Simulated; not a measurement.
# Fe2Ni4S8, r2SCAN: a self-consistent calculation at fixed positions

Program: an electronic-structure code (development build), plane waves with its own PAW datasets. The cell is strained, with displaced atoms. It was generated, and needn't be a real material.

## Input

Lengths are in Å, energies in eV and positions fractional. Keys for the starting density, mixing and convergence are left out.

```yaml
crystal:
  lattice:
    - [-0.115988, 4.6188, 4.568966]
    - [4.717476, -0.268552, 4.721531]
    - [4.370534, 4.424422, 0.07839]
  atoms:
    - { symbol: Fe, position: [0.142767, 0.135418, 0.116904] }
    - { symbol: Fe, position: [0.859307, 0.874674, 0.872229] }
    - { symbol: Ni, position: [0.504911, 0.507518, 0.515857] }
    - { symbol: Ni, position: [0.0094, 0.52695, 0.496809] }
    - { symbol: Ni, position: [0.505643, 0.511309, 0.975934] }
    - { symbol: Ni, position: [0.506212, 0.996575, 0.493006] }
    - { symbol: S, position: [0.266792, 0.216429, 0.271214] }
    - { symbol: S, position: [0.283073, 0.737965, 0.727755] }
    - { symbol: S, position: [0.261602, 0.247913, 0.71703] }
    - { symbol: S, position: [0.744112, 0.296388, 0.736441] }
    - { symbol: S, position: [0.715192, 0.246525, 0.285739] }
    - { symbol: S, position: [0.74747, 0.718443, 0.750843] }
    - { symbol: S, position: [0.275928, 0.725574, 0.232588] }
    - { symbol: S, position: [0.748214, 0.732129, 0.276049] }
kpoints:
  mp_grid: { grid: [4, 3, 4], shift: [0.5, 0.0, 0.5] }
magnetization:
  spin_polarized: false
scf:
  occupations: { method: fermi_dirac, width: 0.0828 }
  lower_state_search: "off"
hamiltonian:
  pseudopotentials: { kind: paw }
  xc: r2scan
basis:
  ecutwfc: 500
```

## Result

- Free energy: -39602.0271 eV per cell, -2828.7162 eV per atom (its zero depends on the PAW datasets)
- Energy extrapolated to zero smearing: -39601.9380 eV per cell
- Valence electrons: 152
- k-points at the start of the run: 24
- Spin: not polarised

Electrons near each atom are the smooth valence density's integral over a sphere (radii in Å: Fe 1.40, Ni 1.38, S 1.32). The spheres may overlap, only waves up to 11 Å⁻¹ are summed, and the values aren't ionic charges.

| Atom | Electrons |
|---|---|
| Fe 1 | 16.63 |
| Fe 2 | 16.25 |
| Ni 3 | 18.58 |
| Ni 4 | 18.47 |
| Ni 5 | 18.61 |
| Ni 6 | 18.54 |
| S 7 | 5.91 |
| S 8 | 5.73 |
| S 9 | 5.70 |
| S 10 | 5.66 |
| S 11 | 5.52 |
| S 12 | 5.93 |
| S 13 | 5.57 |
| S 14 | 5.74 |

Long-wave Fourier components of the smooth valence density, as its integral over the cell times exp(-iG·r), in electrons:

| h k l | d, Å | Re | Im |
|---|---|---|---|
| 0 1 0 | 5.629 | -15.7 | 4.56 |
| 1 0 0 | 5.387 | -18.5 | 0.72 |
| 1 1 1 | 5.213 | 13.1 | 0.84 |
| 0 0 1 | 5.093 | -15.8 | 3.74 |
| 1 0 1 | 4.638 | -2.36 | -3.00 |
| 1 1 0 | 4.601 | -3.70 | -1.16 |
| 0 1 1 | 4.581 | -0.80 | -7.24 |
| 1 -1 0 | 3.434 | 24.7 | -1.32 |
| 1 2 1 | 3.329 | -23.8 | 4.08 |
| 0 1 -1 | 3.287 | 24.0 | 2.85 |
| 2 1 1 | 3.247 | -24.2 | -5.53 |
| 1 0 -1 | 3.170 | 24.0 | 1.84 |
| 1 1 2 | 3.109 | -23.8 | 0.21 |
| 1 -1 1 | 2.895 | 41.1 | 6.40 |

This state isn't known to be the ground state.
